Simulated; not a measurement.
# Mg2Cu4O6, PBE +U: a self-consistent calculation at fixed positions

Program: an electronic-structure code (development build), plane waves with its own PAW datasets. The cell is strained, with displaced atoms. It was generated, and needn't be a real material.

## Input

Lengths are in Å, energies in eV and positions fractional. Keys for the starting density, mixing and convergence are left out.

```yaml
crystal:
  lattice:
    - [3.965538, 0.02643, 0.047284]
    - [0.06178, 9.349201, 0.034382]
    - [0.037709, 0.01173, 3.167735]
  atoms:
    - { symbol: Mg, position: [0.255163, 0.24795, 0.373827] }
    - { symbol: Mg, position: [0.76758, 0.747267, 0.616934] }
    - { symbol: Cu, position: [0.759117, 0.08391, 0.81316] }
    - { symbol: Cu, position: [0.743002, 0.419758, 0.819067] }
    - { symbol: Cu, position: [0.241661, 0.919486, 0.196924] }
    - { symbol: Cu, position: [0.244257, 0.583, 0.195712] }
    - { symbol: O, position: [0.749666, 0.256241, 0.425797] }
    - { symbol: O, position: [0.249454, 0.76473, 0.565248] }
    - { symbol: O, position: [0.248946, 0.100652, 0.834005] }
    - { symbol: O, position: [0.201231, 0.413396, 0.851496] }
    - { symbol: O, position: [0.734792, 0.912715, 0.151835] }
    - { symbol: O, position: [0.770863, 0.594317, 0.127185] }
kpoints:
  mp_grid: { grid: [5, 2, 6], shift: [0.0, 0.0, 0.5] }
magnetization:
  spin_polarized: true
scf:
  occupations: { method: fermi_dirac, width: 0.0834 }
hamiltonian:
  pseudopotentials: { kind: paw }
  xc: pbe
  hubbard:
    projectors: all-electron-ortho-atomic
    sites: [{ species: Cu, l: d, u_eff: 2.91 }]
basis:
  ecutwfc: 420
```

## Result

- Free energy: -33749.3920 eV per cell, -2812.4493 eV per atom (its zero depends on the PAW datasets)
- Energy extrapolated to zero smearing: -33749.3547 eV per cell
- Valence electrons: 132
- k-points at the start of the run: 30
- Spin: collinear
- Total spin moment of the cell: about 2.8 μB

Electrons near each atom are the smooth valence density's integral over a sphere (radii in Å: Mg 1.40, Cu 1.40, O 0.95). The spheres may overlap, only waves up to 11 Å⁻¹ are summed, and the values aren't ionic charges. The spin moments are the program's own, from other spheres that don't overlap.

| Atom | Electrons | Spin moment, μB |
|---|---|---|
| Mg 1 | 9.77 | 0.00 |
| Mg 2 | 9.73 | 0.00 |
| Cu 3 | 19.01 | 0.47 |
| Cu 4 | 19.21 | 0.37 |
| Cu 5 | 19.11 | 0.42 |
| Cu 6 | 18.97 | 0.50 |
| O 7 | 5.72 | 0.13 |
| O 8 | 5.74 | 0.15 |
| O 9 | 5.72 | 0.14 |
| O 10 | 5.72 | 0.15 |
| O 11 | 5.71 | 0.15 |
| O 12 | 5.73 | 0.16 |

Long-wave Fourier components of the smooth valence density, as its integral over the cell times exp(-iG·r), in electrons:

| h k l | d, Å | Re | Im |
|---|---|---|---|
| 0 1 0 | 9.348 | 0.06 | -0.26 |
| 0 2 0 | 4.674 | 15.6 | -0.33 |
| 1 0 0 | 3.964 | 4.03 | 0.10 |
| 1 1 0 | 3.667 | 14.0 | 0.01 |
| 1 -1 0 | 3.633 | -15.2 | -2.00 |
| 0 0 1 | 3.167 | 13.7 | -0.77 |
| 0 3 0 | 3.116 | -1.55 | 0.31 |
| 1 2 0 | 3.043 | 1.11 | -0.58 |
| 0 1 1 | 3.006 | 19.1 | -1.42 |
| 1 -2 0 | 3.004 | 0.56 | 1.10 |
| 0 1 -1 | 2.993 | -22.2 | -0.65 |
| 0 2 1 | 2.631 | 31.9 | -0.95 |
| 0 2 -1 | 2.613 | 30.0 | -0.90 |
| 1 0 1 | 2.504 | -41.6 | 3.16 |

This state isn't known to be the ground state.
